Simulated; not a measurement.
# CsCdCl3, r2SCAN: a self-consistent calculation at fixed positions

Program: an electronic-structure code (development build), plane waves with its own PAW datasets. The cell is a known structure type with other elements put in, at an estimated volume. It was generated, and needn't be a real material.

## Input

Lengths are in Å, energies in eV and positions fractional. Keys for the starting density, mixing and convergence are left out.

```yaml
crystal:
  lattice:
    - [5.469956, 0.0, 0.0]
    - [0.0, 5.469956, 0.0]
    - [0.0, 0.0, 5.469956]
  atoms:
    - { symbol: Cs, position: [0.0, 0.0, 0.0] }
    - { symbol: Cd, position: [0.5, 0.5, 0.5] }
    - { symbol: Cl, position: [0.0, 0.5, 0.5] }
    - { symbol: Cl, position: [0.5, 0.0, 0.5] }
    - { symbol: Cl, position: [0.5, 0.5, 0.0] }
kpoints:
  mp_grid: { grid: [4, 4, 4], shift: [0.5, 0.5, 0.5] }
magnetization:
  spin_polarized: false
scf:
  occupations: { method: fermi_dirac, width: 0.0191 }
  lower_state_search: "off"
hamiltonian:
  pseudopotentials: { kind: paw }
  xc: r2scan
basis:
  ecutwfc: 500
```

## Result

- Free energy: -17213.4323 eV per cell, -3442.6865 eV per atom (its zero depends on the PAW datasets)
- Energy extrapolated to zero smearing: -17213.4323 eV per cell
- Valence electrons: 50
- k-points at the start of the run: 4
- Spin: not polarised

Electrons near each atom are the smooth valence density's integral over a sphere (radii in Å: Cs 1.40, Cd 1.40, Cl 1.28). The spheres may overlap, only waves up to 11 Å⁻¹ are summed, and the values aren't ionic charges.

| Atom | Electrons |
|---|---|
| Cs 1 | 6.67 |
| Cd 2 | 18.40 |
| Cl 3 | 6.20 |
| Cl 4 | 6.20 |
| Cl 5 | 6.20 |

Long-wave Fourier components of the smooth valence density, as its integral over the cell times exp(-iG·r), in electrons:

| h k l | d, Å | Re | Im |
|---|---|---|---|
| 0 0 1 | 5.470 | -16.9 | 0.00 |
| 0 1 0 | 5.470 | -16.9 | 0.00 |
| 1 0 0 | 5.470 | -16.9 | 0.00 |
| 0 1 1 | 3.868 | 15.0 | 0.00 |
| 0 1 -1 | 3.868 | 15.0 | 0.00 |
| 1 0 1 | 3.868 | 15.0 | 0.00 |
| 1 0 -1 | 3.868 | 15.0 | 0.00 |
| 1 1 0 | 3.868 | 15.0 | 0.00 |
| 1 -1 0 | 3.868 | 15.0 | 0.00 |
| 1 1 1 | 3.158 | 0.81 | 0.00 |
| 1 1 -1 | 3.158 | 0.81 | 0.00 |
| 1 -1 1 | 3.158 | 0.81 | 0.00 |
| 1 -1 -1 | 3.158 | 0.81 | 0.00 |
| 0 0 2 | 2.735 | 24.1 | 0.00 |

This state isn't known to be the ground state.
